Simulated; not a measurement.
# Sr2B2F8, r2SCAN: a self-consistent calculation at fixed positions

Program: an electronic-structure code (development build), plane waves with its own PAW datasets. The cell is a known structure type with other elements put in, at an estimated volume. It was generated, and needn't be a real material.

## Input

Lengths are in Å, energies in eV and positions fractional. Keys for the starting density, mixing and convergence are left out.

```yaml
crystal:
  lattice:
    - [3.554731, 3.255817, 0.0]
    - [3.554731, -3.255817, 0.0]
    - [0.0, 0.0, -7.06246]
  atoms:
    - { symbol: Sr, position: [0.6552, 0.3448, 0.75] }
    - { symbol: Sr, position: [0.3448, 0.6552, 0.25] }
    - { symbol: B, position: [0.1608, 0.8392, 0.75] }
    - { symbol: B, position: [0.8392, 0.1608, 0.25] }
    - { symbol: F, position: [0.292, 0.708, 0.9154] }
    - { symbol: F, position: [0.708, 0.292, 0.4154] }
    - { symbol: F, position: [0.708, 0.292, 0.0846] }
    - { symbol: F, position: [0.292, 0.708, 0.5846] }
    - { symbol: F, position: [0.1956, 0.1332, 0.75] }
    - { symbol: F, position: [0.8044, 0.8668, 0.25] }
    - { symbol: F, position: [0.1332, 0.1956, 0.25] }
    - { symbol: F, position: [0.8668, 0.8044, 0.75] }
kpoints:
  mp_grid: { grid: [4, 4, 3], shift: [0.5, 0.5, 0.0] }
magnetization:
  spin_polarized: false
scf:
  occupations: { method: fermi_dirac }
  lower_state_search: "off"
hamiltonian:
  pseudopotentials: { kind: paw }
  xc: r2scan
basis:
  ecutwfc: 500
```

## Result

- Free energy: -13911.9509 eV per cell, -1159.3292 eV per atom (its zero depends on the PAW datasets)
- Energy extrapolated to zero smearing: -13911.9010 eV per cell
- Valence electrons: 82
- k-points at the start of the run: 12
- Spin: not polarised

Electrons near each atom are the smooth valence density's integral over a sphere (radii in Å: Sr 1.40, B 1.15, F 0.96). The spheres may overlap, only waves up to 11 Å⁻¹ are summed, and the values aren't ionic charges.

| Atom | Electrons |
|---|---|
| Sr 1 | 8.05 |
| Sr 2 | 8.05 |
| B 3 | 5.28 |
| B 4 | 5.28 |
| F 5 | 6.85 |
| F 6 | 6.85 |
| F 7 | 6.85 |
| F 8 | 6.85 |
| F 9 | 6.84 |
| F 10 | 6.84 |
| F 11 | 6.84 |
| F 12 | 6.84 |

Long-wave Fourier components of the smooth valence density, as its integral over the cell times exp(-iG·r), in electrons:

| h k l | d, Å | Re | Im |
|---|---|---|---|
| 1 0 0 | 4.802 | 0.45 | 0.00 |
| 0 1 0 | 4.802 | 0.45 | 0.00 |
| 1 0 1 | 3.971 | 6.90 | 0.00 |
| 1 0 -1 | 3.971 | -6.90 | 0.00 |
| 0 1 1 | 3.971 | -6.90 | 0.00 |
| 0 1 -1 | 3.971 | 6.90 | 0.00 |
| 1 1 0 | 3.555 | 25.7 | 0.00 |
| 0 0 2 | 3.531 | -25.4 | 0.00 |
| 1 -1 0 | 3.256 | -3.42 | 0.00 |
| 1 -1 1 | 2.957 | 13.1 | 0.00 |
| 1 -1 -1 | 2.957 | -13.1 | 0.00 |
| 1 0 2 | 2.845 | -9.42 | 0.00 |
| 1 0 -2 | 2.845 | -9.42 | 0.00 |
| 0 1 2 | 2.845 | -9.42 | 0.00 |

This state isn't known to be the ground state.
